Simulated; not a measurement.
# O8La4AuLi, a composed functional: a self-consistent calculation at fixed positions

Program: an electronic-structure code (development build), plane waves with its own PAW datasets. The cell matches entry 1510248 of the Crystallography Open Database, at 1.019 times its volume per atom.

## Input

Lengths are in Å, energies in eV and positions fractional. Keys for the starting density, mixing and convergence are left out.

```yaml
crystal:
  lattice:
    - [-5.804506, 0.0, 0.0]
    - [0.0, -5.798367, 0.0]
    - [0.0, 2.899184, 6.272407]
  atoms:
    - { symbol: O, position: [0.747, 0.7532, 0.0] }
    - { symbol: O, position: [0.253, 0.2468, 0.0] }
    - { symbol: O, position: [0.747, 0.2468, 0.0] }
    - { symbol: O, position: [0.253, 0.7532, 0.0] }
    - { symbol: La, position: [0.0, 0.14907, 0.29814] }
    - { symbol: La, position: [0.0, 0.85093, 0.70186] }
    - { symbol: La, position: [0.5, 0.35036, 0.70072] }
    - { symbol: La, position: [0.5, 0.64964, 0.29928] }
    - { symbol: Au, position: [0.5, 0.0, 0.0] }
    - { symbol: O, position: [0.7508, 0.0, 0.5] }
    - { symbol: O, position: [0.2492, 0.5, 0.5] }
    - { symbol: O, position: [0.2492, 0.0, 0.5] }
    - { symbol: O, position: [0.7508, 0.5, 0.5] }
    - { symbol: Li, position: [0.0, 0.5, 0.0] }
kpoints:
  mp_grid: { grid: [3, 4, 3], shift: [0.0, 0.0, 0.0] }
magnetization:
  spin_polarized: false
scf:
  occupations: { method: fermi_dirac }
  lower_state_search: "off"
hamiltonian:
  pseudopotentials: { kind: paw }
  xc:
    exchange: { pbe: { weight: 1.0, kappa: 1.027, mu: 0.2667 } }
    correlation: pbe
basis:
  ecutwfc: 420
```

## Result

- Free energy: -43242.4433 eV per cell, -3088.7460 eV per atom (its zero depends on the PAW datasets)
- Energy extrapolated to zero smearing: -43242.4433 eV per cell
- Valence electrons: 114
- k-points at the start of the run: 14
- Spin: not polarised

Electrons near each atom are the smooth valence density's integral over a sphere (radii in Å: O 0.95, La 1.40, Au 1.40, Li 1.40). The spheres may overlap, only waves up to 11 Å⁻¹ are summed, and the values aren't ionic charges.

| Atom | Electrons |
|---|---|
| O 1 | 5.65 |
| O 2 | 5.65 |
| O 3 | 5.65 |
| O 4 | 5.65 |
| La 5 | 8.26 |
| La 6 | 8.26 |
| La 7 | 8.25 |
| La 8 | 8.25 |
| Au 9 | 18.20 |
| O 10 | 5.71 |
| O 11 | 5.71 |
| O 12 | 5.71 |
| O 13 | 5.71 |
| Li 14 | 3.03 |

Long-wave Fourier components of the smooth valence density, as its integral over the cell times exp(-iG·r), in electrons:

| h k l | d, Å | Re | Im |
|---|---|---|---|
| 0 0 1 | 6.272 | 8.87 | 0.00 |
| 1 0 0 | 5.804 | -14.2 | 0.00 |
| 0 1 0 | 5.263 | 14.0 | 0.00 |
| 0 1 -1 | 5.263 | 14.0 | 0.00 |
| 1 0 1 | 4.260 | -12.8 | 0.00 |
| 1 0 -1 | 4.260 | -12.8 | 0.00 |
| 1 1 0 | 3.899 | -2.12 | 0.00 |
| 1 1 -1 | 3.899 | -2.12 | 0.00 |
| 1 -1 0 | 3.899 | -2.12 | 0.00 |
| 1 -1 1 | 3.899 | -2.12 | 0.00 |
| 0 1 1 | 3.392 | 11.1 | 0.00 |
| 0 1 -2 | 3.392 | 11.1 | 0.00 |
| 0 0 2 | 3.136 | 37.1 | 0.00 |
| 1 1 1 | 2.928 | -28.0 | 0.00 |

This state isn't known to be the ground state.
